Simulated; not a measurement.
# Co2Nb2O8, LDA: a self-consistent calculation at fixed positions

Program: an electronic-structure code (development build), plane waves with its own PAW datasets. The cell is strained, with displaced atoms. It was generated, and needn't be a real material.

## Input

Lengths are in Å, energies in eV and positions fractional. Keys for the starting density, mixing and convergence are left out.

```yaml
crystal:
  lattice:
    - [0.008634, 3.780196, 0.012809]
    - [6.12543, -1.876132, -0.010058]
    - [1.993954, -0.016673, -6.262809]
  atoms:
    - { symbol: Co, position: [0.188946, 0.390327, 0.202753] }
    - { symbol: Co, position: [0.801089, 0.604883, 0.801544] }
    - { symbol: Nb, position: [0.100532, 0.199514, 0.768734] }
    - { symbol: Nb, position: [0.905453, 0.800458, 0.232348] }
    - { symbol: O, position: [0.261374, 0.525703, 0.86192] }
    - { symbol: O, position: [0.74074, 0.472435, 0.140225] }
    - { symbol: O, position: [0.360642, 0.719034, 0.201069] }
    - { symbol: O, position: [0.638415, 0.279663, 0.799546] }
    - { symbol: O, position: [0.060306, 0.121274, 0.131513] }
    - { symbol: O, position: [0.94036, 0.880672, 0.865372] }
    - { symbol: O, position: [0.145607, 0.276834, 0.488425] }
    - { symbol: O, position: [0.853733, 0.72468, 0.51136] }
kpoints:
  mp_grid: { grid: [5, 3, 3], shift: [0.0, 0.0, 0.0] }
magnetization:
  spin_polarized: false
scf:
  occupations: { method: tetrahedron }
  lower_state_search: "off"
hamiltonian:
  pseudopotentials: { kind: paw }
  xc: lda
basis:
  ecutwfc: 420
```

## Result

- Free energy: -23455.3655 eV per cell, -1954.6138 eV per atom (its zero depends on the PAW datasets)
- Valence electrons: 108
- k-points at the start of the run: 23
- Spin: not polarised

Electrons near each atom are the smooth valence density's integral over a sphere (radii in Å: Co 1.39, Nb 1.40, O 0.95). The spheres may overlap, only waves up to 11 Å⁻¹ are summed, and the values aren't ionic charges.

| Atom | Electrons |
|---|---|
| Co 1 | 17.65 |
| Co 2 | 17.58 |
| Nb 3 | 12.38 |
| Nb 4 | 12.36 |
| O 5 | 5.59 |
| O 6 | 5.59 |
| O 7 | 5.75 |
| O 8 | 5.75 |
| O 9 | 5.75 |
| O 10 | 5.75 |
| O 11 | 5.79 |
| O 12 | 5.78 |

Long-wave Fourier components of the smooth valence density, as its integral over the cell times exp(-iG·r), in electrons:

| h k l | d, Å | Re | Im |
|---|---|---|---|
| 0 0 1 | 6.261 | 18.9 | -0.12 |
| 0 1 0 | 5.840 | -24.3 | -0.47 |
| 0 1 1 | 5.116 | -3.55 | -0.08 |
| 0 1 -1 | 3.741 | -7.62 | -0.07 |
| 1 0 0 | 3.603 | 30.2 | 0.02 |
| 1 -1 0 | 3.590 | 29.6 | 0.01 |
| 1 -1 -1 | 3.258 | -16.8 | -0.88 |
| 1 0 1 | 3.248 | -15.6 | -0.67 |
| 0 1 2 | 3.193 | 5.27 | -0.17 |
| 0 0 2 | 3.131 | -35.0 | 0.69 |
| 0 2 1 | 3.021 | 35.7 | 0.34 |
| 1 0 -1 | 3.011 | 19.1 | 1.14 |
| 1 -1 1 | 2.988 | 18.0 | 0.41 |
| 0 2 0 | 2.920 | -12.8 | 0.26 |

This state isn't known to be the ground state.
